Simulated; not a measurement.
# Li3Mg3Pt3, PBEsol: a self-consistent calculation at fixed positions

Program: an electronic-structure code (development build), plane waves with its own PAW datasets. The cell is a known structure type with other elements put in, then strained and with its atoms displaced. It was generated, and needn't be a real material.

## Input

Lengths are in Å, energies in eV and positions fractional. Keys for the starting density, mixing and convergence are left out.

```yaml
crystal:
  lattice:
    - [6.422157, 0.003312, 0.030549]
    - [-3.20821, 5.866693, -0.102843]
    - [0.016756, -0.055462, 3.494847]
  atoms:
    - { symbol: Li, position: [0.56361, 0.973782, 0.98303] }
    - { symbol: Li, position: [0.433399, 0.431238, 0.009516] }
    - { symbol: Li, position: [0.004016, 0.579086, 0.010595] }
    - { symbol: Mg, position: [0.240979, 0.011833, 0.489319] }
    - { symbol: Mg, position: [0.742785, 0.775497, 0.483887] }
    - { symbol: Mg, position: [0.998048, 0.246219, 0.503742] }
    - { symbol: Pt, position: [0.99972, 0.986491, 0.039289] }
    - { symbol: Pt, position: [0.652338, 0.337587, 0.499269] }
    - { symbol: Pt, position: [0.315027, 0.655981, 0.469855] }
kpoints:
  mp_grid: { grid: [3, 3, 5], shift: [0.5, 0.0, 0.5] }
magnetization:
  spin_polarized: false
scf:
  occupations: { method: fermi_dirac, width: 0.0165 }
  lower_state_search: "off"
hamiltonian:
  pseudopotentials: { kind: paw }
  xc: pbesol
basis:
  ecutwfc: 420
```

## Result

- Free energy: -43497.9854 eV per cell, -4833.1095 eV per atom (its zero depends on the PAW datasets)
- Energy extrapolated to zero smearing: -43497.9835 eV per cell
- Valence electrons: 93
- k-points at the start of the run: 23
- Spin: not polarised

Electrons near each atom are the smooth valence density's integral over a sphere (radii in Å: Li 1.40, Mg 1.40, Pt 1.40). The spheres may overlap, only waves up to 11 Å⁻¹ are summed, and the values aren't ionic charges.

| Atom | Electrons |
|---|---|
| Li 1 | 2.99 |
| Li 2 | 3.15 |
| Li 3 | 3.12 |
| Mg 4 | 9.94 |
| Mg 5 | 9.77 |
| Mg 6 | 9.58 |
| Pt 7 | 17.49 |
| Pt 8 | 17.01 |
| Pt 9 | 17.08 |

Long-wave Fourier components of the smooth valence density, as its integral over the cell times exp(-iG·r), in electrons:

| h k l | d, Å | Re | Im |
|---|---|---|---|
| 0 1 0 | 5.866 | 7.09 | 0.79 |
| 1 0 0 | 5.636 | 7.18 | -1.53 |
| 1 -1 0 | 5.630 | 8.93 | -0.46 |
| 0 0 1 | 3.494 | -29.1 | -6.65 |
| 1 1 0 | 3.342 | 26.1 | -7.08 |
| 1 -2 0 | 3.338 | 30.2 | -10.7 |
| 2 -1 0 | 3.211 | 22.9 | 13.1 |
| 0 1 -1 | 3.043 | 9.78 | 4.14 |
| 1 -1 1 | 3.000 | 12.1 | -3.79 |
| 1 0 -1 | 2.978 | 13.9 | 2.67 |
| 0 1 1 | 2.962 | 14.7 | 0.63 |
| 1 0 1 | 2.961 | 10.4 | -1.12 |
| 1 -1 -1 | 2.938 | 10.2 | 1.22 |
| 0 2 0 | 2.933 | -1.13 | 2.72 |

This state isn't known to be the ground state.
